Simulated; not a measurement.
# La4Pb2Zn10, PBE: a self-consistent calculation at fixed positions

Program: an electronic-structure code (development build), plane waves with its own PAW datasets. The cell matches entry 4335666 of the Crystallography Open Database, at 1.040 times its volume per atom.

## Input

Lengths are in Å, energies in eV and positions fractional. Keys for the starting density, mixing and convergence are left out.

```yaml
crystal:
  lattice:
    - [4.614223, 0.0, 0.0]
    - [2.307112, -8.528108, 0.0]
    - [0.0, 0.0, -9.291354]
  atoms:
    - { symbol: La, position: [0.7941, 0.4118, 0.75] }
    - { symbol: La, position: [0.2059, 0.5882, 0.25] }
    - { symbol: La, position: [0.0, 0.0, 0.0] }
    - { symbol: La, position: [0.0, 0.0, 0.5] }
    - { symbol: Pb, position: [0.44414, 0.11172, 0.75] }
    - { symbol: Pb, position: [0.55586, 0.88828, 0.25] }
    - { symbol: Zn, position: [0.18537, 0.62926, 0.89151] }
    - { symbol: Zn, position: [0.81463, 0.37074, 0.39151] }
    - { symbol: Zn, position: [0.81463, 0.37074, 0.10849] }
    - { symbol: Zn, position: [0.18537, 0.62926, 0.60849] }
    - { symbol: Zn, position: [0.34295, 0.3141, 0.98612] }
    - { symbol: Zn, position: [0.65705, 0.6859, 0.48612] }
    - { symbol: Zn, position: [0.65705, 0.6859, 0.01388] }
    - { symbol: Zn, position: [0.34295, 0.3141, 0.51388] }
    - { symbol: Zn, position: [0.60411, 0.79178, 0.75] }
    - { symbol: Zn, position: [0.39589, 0.20822, 0.25] }
kpoints:
  mp_grid: { grid: [4, 2, 2], shift: [0.5, 0.5, 0.5] }
magnetization:
  spin_polarized: false
scf:
  occupations: { method: fermi_dirac }
  lower_state_search: "off"
hamiltonian:
  pseudopotentials: { kind: paw }
  xc: pbe
basis:
  ecutwfc: 420
```

## Result

- Free energy: -82009.9339 eV per cell, -5125.6209 eV per atom (its zero depends on the PAW datasets)
- Energy extrapolated to zero smearing: -82009.7683 eV per cell
- Valence electrons: 192
- k-points at the start of the run: 4
- Spin: not polarised

Electrons near each atom are the smooth valence density's integral over a sphere (radii in Å: La 1.40, Pb 1.40, Zn 1.40). The spheres may overlap, only waves up to 11 Å⁻¹ are summed, and the values aren't ionic charges.

| Atom | Electrons |
|---|---|
| La 1 | 8.19 |
| La 2 | 8.19 |
| La 3 | 8.14 |
| La 4 | 8.14 |
| Pb 5 | 12.22 |
| Pb 6 | 12.22 |
| Zn 7 | 11.24 |
| Zn 8 | 11.24 |
| Zn 9 | 11.24 |
| Zn 10 | 11.24 |
| Zn 11 | 11.28 |
| Zn 12 | 11.28 |
| Zn 13 | 11.28 |
| Zn 14 | 11.28 |
| Zn 15 | 11.20 |
| Zn 16 | 11.20 |

Long-wave Fourier components of the smooth valence density, as its integral over the cell times exp(-iG·r), in electrons:

| h k l | d, Å | Re | Im |
|---|---|---|---|
| 0 1 0 | 8.528 | -21.0 | 0.00 |
| 0 1 1 | 6.283 | -13.2 | 0.00 |
| 0 1 -1 | 6.283 | 13.2 | 0.00 |
| 0 0 2 | 4.646 | 6.93 | 0.00 |
| 1 0 0 | 4.454 | -24.7 | 0.00 |
| 1 1 0 | 4.454 | -24.7 | 0.00 |
| 0 2 0 | 4.264 | -25.0 | 0.00 |
| 0 1 2 | 4.080 | -18.2 | 0.00 |
| 0 1 -2 | 4.080 | -18.2 | 0.00 |
| 1 1 1 | 4.016 | -8.68 | 0.00 |
| 1 1 -1 | 4.016 | 8.68 | 0.00 |
| 1 0 1 | 4.016 | 8.68 | 0.00 |
| 1 0 -1 | 4.016 | -8.68 | 0.00 |
| 0 2 1 | 3.875 | 20.5 | 0.00 |

This state isn't known to be the ground state.
